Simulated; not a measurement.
# Ni5AsFe, a composed functional: a self-consistent calculation at fixed positions

Program: an electronic-structure code (development build), plane waves with its own PAW datasets. The cell is a known structure type with other elements put in, then strained and with its atoms displaced. It was generated, and needn't be a real material.

## Input

Lengths are in Å, energies in eV and positions fractional. Keys for the starting density, mixing and convergence are left out.

```yaml
crystal:
  lattice:
    - [3.597856, 0.032084, 0.024703]
    - [0.032084, 3.574748, -0.089737]
    - [0.044569, -0.161903, 6.632052]
  atoms:
    - { symbol: Ni, position: [0.045064, 0.550809, 0.271688] }
    - { symbol: Ni, position: [0.477824, 0.072871, 0.273977] }
    - { symbol: Ni, position: [0.024048, 0.437336, 0.699418] }
    - { symbol: Ni, position: [0.569698, 0.064307, 0.721232] }
    - { symbol: Ni, position: [0.943778, 0.970551, 0.005249] }
    - { symbol: As, position: [0.978165, 0.970883, 0.507692] }
    - { symbol: Fe, position: [0.489822, 0.503789, 0.013876] }
kpoints:
  mp_grid: { grid: [5, 5, 3], shift: [0.0, 0.0, 0.5] }
magnetization:
  spin_polarized: false
scf:
  occupations: { method: fermi_dirac, width: 0.1132 }
  lower_state_search: "off"
hamiltonian:
  pseudopotentials: { kind: paw }
  xc: { exchange: { slater: 0.84, rpbe: 0.16 }, correlation: pbe }
basis:
  ecutwfc: 420
```

## Result

- Free energy: -37958.3397 eV per cell, -5422.6200 eV per atom (its zero depends on the PAW datasets)
- Energy extrapolated to zero smearing: -37958.0785 eV per cell
- Valence electrons: 121
- k-points at the start of the run: 38
- Spin: not polarised

Electrons near each atom are the smooth valence density's integral over a sphere (radii in Å: Ni 1.38, As 1.40, Fe 1.40). The spheres may overlap, only waves up to 11 Å⁻¹ are summed, and the values aren't ionic charges.

| Atom | Electrons |
|---|---|
| Ni 1 | 18.13 |
| Ni 2 | 17.96 |
| Ni 3 | 18.24 |
| Ni 4 | 18.30 |
| Ni 5 | 17.79 |
| As 6 | 15.22 |
| Fe 7 | 15.83 |

Long-wave Fourier components of the smooth valence density, as its integral over the cell times exp(-iG·r), in electrons:

| h k l | d, Å | Re | Im |
|---|---|---|---|
| 0 0 1 | 6.625 | 4.90 | -1.95 |
| 1 0 0 | 3.597 | 13.0 | 3.72 |
| 0 1 0 | 3.571 | 11.9 | -8.25 |
| 0 0 2 | 3.313 | -15.3 | -9.54 |
| 0 1 -1 | 3.211 | -15.4 | 1.75 |
| 1 0 1 | 3.180 | -20.3 | 5.23 |
| 1 0 -1 | 3.143 | -0.98 | 0.89 |
| 0 1 1 | 3.080 | 2.35 | 6.07 |
| 1 1 0 | 2.558 | -13.0 | 26.9 |
| 1 -1 0 | 2.511 | -14.3 | 2.03 |
| 0 1 -2 | 2.491 | 13.5 | 10.8 |
| 1 0 2 | 2.454 | 13.4 | 2.74 |
| 1 0 -2 | 2.420 | 8.34 | 9.68 |
| 1 1 -1 | 2.407 | 15.5 | 0.34 |

This state isn't known to be the ground state.
